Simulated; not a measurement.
# Pt4P6, r2SCAN: a self-consistent calculation at fixed positions

Program: an electronic-structure code (development build), plane waves with its own PAW datasets. The cell is a known structure type with other elements put in, then strained and with its atoms displaced. It was generated, and needn't be a real material.

## Input

Lengths are in Å, energies in eV and positions fractional. Keys for the starting density, mixing and convergence are left out.

```yaml
crystal:
  lattice:
    - [5.880758, -0.040945, 0.075775]
    - [2.990798, -7.108596, 0.074308]
    - [1.421713, 0.012077, -4.190548]
  atoms:
    - { symbol: Pt, position: [0.111352, 0.791731, 0.028883] }
    - { symbol: Pt, position: [0.897413, 0.205821, 0.029226] }
    - { symbol: Pt, position: [0.495103, 0.505887, 0.5245] }
    - { symbol: Pt, position: [0.959822, 0.514233, 0.541813] }
    - { symbol: P, position: [0.654546, 0.024544, 0.555149] }
    - { symbol: P, position: [0.327579, 0.978366, 0.450037] }
    - { symbol: P, position: [0.540468, 0.232585, 0.823815] }
    - { symbol: P, position: [0.224269, 0.243969, 0.205244] }
    - { symbol: P, position: [0.476768, 0.72915, 0.176301] }
    - { symbol: P, position: [0.803803, 0.750111, 0.820306] }
kpoints:
  mp_grid: { grid: [4, 3, 4], shift: [0.0, 0.5, 0.5] }
magnetization:
  spin_polarized: false
scf:
  occupations: { method: fermi_dirac }
  lower_state_search: "off"
hamiltonian:
  pseudopotentials: { kind: paw }
  xc: r2scan
basis:
  ecutwfc: 500
```

## Result

- Free energy: -54702.1343 eV per cell, -5470.2134 eV per atom (its zero depends on the PAW datasets)
- Energy extrapolated to zero smearing: -54702.0803 eV per cell
- Valence electrons: 102
- k-points at the start of the run: 24
- Spin: not polarised

Electrons near each atom are the smooth valence density's integral over a sphere (radii in Å: Pt 1.40, P 1.39). The spheres may overlap, only waves up to 11 Å⁻¹ are summed, and the values aren't ionic charges.

| Atom | Electrons |
|---|---|
| Pt 1 | 16.97 |
| Pt 2 | 16.86 |
| Pt 3 | 17.13 |
| Pt 4 | 17.23 |
| P 5 | 5.13 |
| P 6 | 4.88 |
| P 7 | 5.54 |
| P 8 | 5.14 |
| P 9 | 5.50 |
| P 10 | 5.56 |

Long-wave Fourier components of the smooth valence density, as its integral over the cell times exp(-iG·r), in electrons:

| h k l | d, Å | Re | Im |
|---|---|---|---|
| 0 1 0 | 7.087 | -15.7 | 2.05 |
| 1 1 0 | 5.232 | 16.6 | -2.58 |
| 1 0 0 | 5.173 | 14.4 | 2.67 |
| 0 0 1 | 4.208 | -0.62 | 0.65 |
| 1 1 1 | 3.861 | 14.0 | -3.31 |
| 1 0 1 | 3.857 | 13.6 | -4.83 |
| 1 2 0 | 3.639 | -6.81 | 2.49 |
| 0 1 -1 | 3.635 | 27.1 | 4.79 |
| 0 1 1 | 3.603 | 26.3 | -7.00 |
| 1 -1 0 | 3.580 | -8.41 | -3.58 |
| 0 2 0 | 3.544 | -1.46 | -4.93 |
| 1 2 1 | 3.061 | -2.91 | 1.58 |
| 1 -1 1 | 3.054 | -2.36 | 2.84 |
| 1 1 -1 | 2.900 | 21.0 | 5.97 |

This state isn't known to be the ground state.
